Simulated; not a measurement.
# Hf2Cd4, r2SCAN: a self-consistent calculation at fixed positions

Program: an electronic-structure code (development build), plane waves with its own PAW datasets. The cell is a known structure type with other elements put in, then strained and with its atoms displaced. It was generated, and needn't be a real material.

## Input

Lengths are in Å, energies in eV and positions fractional. Keys for the starting density, mixing and convergence are left out.

```yaml
crystal:
  lattice:
    - [-2.718289, 2.942283, 4.048481]
    - [5.398626, 0.006719, -0.030361]
    - [2.725611, 2.943168, -4.044217]
  atoms:
    - { symbol: Hf, position: [0.435262, 0.173733, 0.084882] }
    - { symbol: Hf, position: [0.729338, 0.897882, 0.906142] }
    - { symbol: Cd, position: [0.995274, 0.967432, 0.489683] }
    - { symbol: Cd, position: [0.001772, 0.560467, 0.45091] }
    - { symbol: Cd, position: [0.512242, 0.465189, 0.556636] }
    - { symbol: Cd, position: [0.954862, 0.56069, 0.976667] }
kpoints:
  mp_grid: { grid: [4, 4, 4], shift: [0.0, 0.0, 0.0] }
magnetization:
  spin_polarized: false
scf:
  occupations: { method: fermi_dirac, width: 0.0965 }
  lower_state_search: "off"
hamiltonian:
  pseudopotentials: { kind: paw }
  xc: r2scan
basis:
  ecutwfc: 500
```

## Result

- Free energy: -64535.2356 eV per cell, -10755.8726 eV per atom (its zero depends on the PAW datasets)
- Energy extrapolated to zero smearing: -64535.1546 eV per cell
- Valence electrons: 132
- k-points at the start of the run: 36
- Spin: not polarised

Electrons near each atom are the smooth valence density's integral over a sphere (radii in Å: Hf 1.40, Cd 1.40). The spheres may overlap, only waves up to 11 Å⁻¹ are summed, and the values aren't ionic charges.

| Atom | Electrons |
|---|---|
| Hf 1 | 23.76 |
| Hf 2 | 23.90 |
| Cd 3 | 19.09 |
| Cd 4 | 19.11 |
| Cd 5 | 18.98 |
| Cd 6 | 19.22 |

Long-wave Fourier components of the smooth valence density, as its integral over the cell times exp(-iG·r), in electrons:

| h k l | d, Å | Re | Im |
|---|---|---|---|
| 1 0 0 | 4.757 | 10.3 | 19.3 |
| 0 0 1 | 4.750 | 4.81 | 3.18 |
| 1 -1 -1 | 4.509 | -1.94 | -13.7 |
| 0 1 0 | 4.463 | -3.77 | 5.89 |
| 1 0 -1 | 4.031 | -2.94 | 13.9 |
| 0 1 1 | 3.983 | 6.49 | -4.92 |
| 1 -1 0 | 3.973 | 12.0 | -25.3 |
| 1 0 1 | 2.943 | -29.9 | 9.87 |
| 1 -1 -2 | 2.844 | 30.0 | -11.3 |
| 2 -1 -1 | 2.843 | -17.7 | 18.4 |
| 1 1 0 | 2.823 | -23.7 | 33.4 |
| 0 1 -1 | 2.817 | 27.4 | -4.38 |
| 1 -2 -1 | 2.699 | 29.3 | 4.75 |
| 0 1 2 | 2.466 | -33.9 | 9.61 |

This state isn't known to be the ground state.
